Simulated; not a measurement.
# F6PdZn, HSE06: a self-consistent calculation at fixed positions

Program: an electronic-structure code (development build), plane waves with its own PAW datasets. The cell matches entry 1537400 of the Crystallography Open Database, at 1.046 times its volume per atom.

## Input

Lengths are in Å, energies in eV and positions fractional. Keys for the starting density, mixing and convergence are left out.

```yaml
crystal:
  lattice:
    - [2.512253, 4.351344, 0.0]
    - [-2.512253, 4.351344, 0.0]
    - [0.0, -2.900896, 4.632016]
  atoms:
    - { symbol: F, position: [0.244, 0.624, 0.775] }
    - { symbol: F, position: [0.907, 0.244, 0.775] }
    - { symbol: F, position: [0.624, 0.907, 0.775] }
    - { symbol: F, position: [0.756, 0.376, 0.225] }
    - { symbol: F, position: [0.093, 0.756, 0.225] }
    - { symbol: F, position: [0.376, 0.093, 0.225] }
    - { symbol: Pd, position: [0.0, 0.0, 0.0] }
    - { symbol: Zn, position: [0.5, 0.5, 0.5] }
kpoints:
  mp_grid: { grid: [3, 3, 2], shift: [0, 0, 0] }
magnetization:
  spin_polarized: false
scf:
  occupations: { method: fermi_dirac }
hamiltonian:
  pseudopotentials: { kind: paw }
  xc: hse06
basis:
  ecutwfc: 420
```

## Result

The hybrid ran on the mesh above. Its free energy and density were then corrected to a 4×4×4 mesh, by adding the change that a PBE run showed between the two meshes.

- Free energy: -15139.7413 eV per cell, -1892.4677 eV per atom (its zero depends on the PAW datasets)
- Valence electrons: 72
- k-points at the start of the run: 10
- Spin: not polarised

Electrons near each atom are the smooth valence density's integral over a sphere (radii in Å: F 0.96, Pd 1.40, Zn 1.40). The spheres may overlap, only waves up to 11 Å⁻¹ are summed, and the values aren't ionic charges.

| Atom | Electrons |
|---|---|
| F 1 | 6.76 |
| F 2 | 6.76 |
| F 3 | 6.76 |
| F 4 | 6.76 |
| F 5 | 6.76 |
| F 6 | 6.76 |
| Pd 7 | 18.44 |
| Zn 8 | 11.06 |

Long-wave Fourier components of the smooth valence density, as its integral over the cell times exp(-iG·r), in electrons:

| h k l | d, Å | Re | Im |
|---|---|---|---|
| 0 0 1 | 4.632 | 10.5 | 0.00 |
| 0 1 0 | 4.152 | 6.13 | 0.00 |
| 1 0 0 | 4.152 | 6.13 | 0.00 |
| 1 1 -1 | 4.152 | 6.13 | 0.00 |
| 0 1 -1 | 3.688 | 25.2 | 0.00 |
| 1 0 -1 | 3.688 | 25.2 | 0.00 |
| 1 1 0 | 3.688 | 25.2 | 0.00 |
| 0 1 1 | 2.715 | 15.9 | 0.00 |
| 1 0 1 | 2.715 | 15.9 | 0.00 |
| 1 1 -2 | 2.715 | 15.9 | 0.00 |
| 1 2 -1 | 2.512 | 3.10 | 0.00 |
| 1 -1 0 | 2.512 | 3.10 | 0.00 |
| 2 1 -1 | 2.512 | 3.10 | 0.00 |
| 0 1 -2 | 2.342 | 0.97 | 0.00 |

This state isn't known to be the ground state.
